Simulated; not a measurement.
# Zn2Rh4Se8, PBE: a self-consistent calculation at fixed positions

Program: an electronic-structure code (development build), plane waves with its own PAW datasets. The cell is a known structure type with other elements put in, then strained and with its atoms displaced. It was generated, and needn't be a real material.

## Input

Lengths are in Å, energies in eV and positions fractional. Keys for the starting density, mixing and convergence are left out.

```yaml
crystal:
  lattice:
    - [-0.152345, 5.241547, 5.085159]
    - [5.275362, -0.142125, 5.074938]
    - [5.287223, 5.243187, -0.153986]
  atoms:
    - { symbol: Zn, position: [0.002947, 0.003525, 0.994434] }
    - { symbol: Zn, position: [0.252545, 0.232108, 0.253901] }
    - { symbol: Rh, position: [0.666069, 0.636374, 0.611837] }
    - { symbol: Rh, position: [0.126092, 0.639592, 0.613121] }
    - { symbol: Rh, position: [0.653965, 0.615115, 0.082363] }
    - { symbol: Rh, position: [0.664656, 0.095826, 0.630666] }
    - { symbol: Se, position: [0.348141, 0.407327, 0.395583] }
    - { symbol: Se, position: [0.428994, 0.847799, 0.887816] }
    - { symbol: Se, position: [0.404611, 0.364391, 0.84585] }
    - { symbol: Se, position: [0.861984, 0.402759, 0.824058] }
    - { symbol: Se, position: [0.870879, 0.397017, 0.373394] }
    - { symbol: Se, position: [0.89193, 0.848692, 0.874954] }
    - { symbol: Se, position: [0.376625, 0.818193, 0.385897] }
    - { symbol: Se, position: [0.827758, 0.894636, 0.441349] }
kpoints:
  mp_grid: { grid: [3, 3, 3], shift: [0.0, 0.5, 0.5] }
magnetization:
  spin_polarized: false
scf:
  occupations: { method: fermi_dirac }
  lower_state_search: "off"
hamiltonian:
  pseudopotentials: { kind: paw }
  xc: pbe
basis:
  ecutwfc: 420
```

## Result

- Free energy: -76004.3615 eV per cell, -5428.8830 eV per atom (its zero depends on the PAW datasets)
- Energy extrapolated to zero smearing: -76004.2491 eV per cell
- Valence electrons: 220
- k-points at the start of the run: 14
- Spin: not polarised

Electrons near each atom are the smooth valence density's integral over a sphere (radii in Å: Zn 1.40, Rh 1.40, Se 1.40). The spheres may overlap, only waves up to 11 Å⁻¹ are summed, and the values aren't ionic charges.

| Atom | Electrons |
|---|---|
| Zn 1 | 11.23 |
| Zn 2 | 11.34 |
| Rh 3 | 16.62 |
| Rh 4 | 16.49 |
| Rh 5 | 16.39 |
| Rh 6 | 16.58 |
| Se 7 | 15.03 |
| Se 8 | 15.23 |
| Se 9 | 14.97 |
| Se 10 | 15.35 |
| Se 11 | 15.03 |
| Se 12 | 15.22 |
| Se 13 | 15.18 |
| Se 14 | 15.72 |

Long-wave Fourier components of the smooth valence density, as its integral over the cell times exp(-iG·r), in electrons:

| h k l | d, Å | Re | Im |
|---|---|---|---|
| 0 0 1 | 6.156 | -19.6 | 23.2 |
| 1 0 0 | 6.147 | -9.00 | 23.6 |
| 0 1 0 | 6.133 | -17.2 | 23.1 |
| 1 1 1 | 5.917 | -16.4 | -20.1 |
| 0 1 1 | 5.354 | -1.90 | 0.32 |
| 1 0 1 | 5.311 | -19.1 | 1.39 |
| 1 1 0 | 5.154 | -5.52 | 0.21 |
| 1 -1 0 | 3.822 | 19.5 | 6.13 |
| 1 0 -1 | 3.773 | 22.1 | -1.28 |
| 0 1 -1 | 3.751 | 21.2 | -2.46 |
| 1 1 2 | 3.720 | 20.3 | 7.83 |
| 1 2 1 | 3.655 | 20.7 | -7.34 |
| 2 1 1 | 3.648 | 20.2 | 16.2 |
| 1 -1 -1 | 3.259 | 19.5 | 2.77 |

This state isn't known to be the ground state.
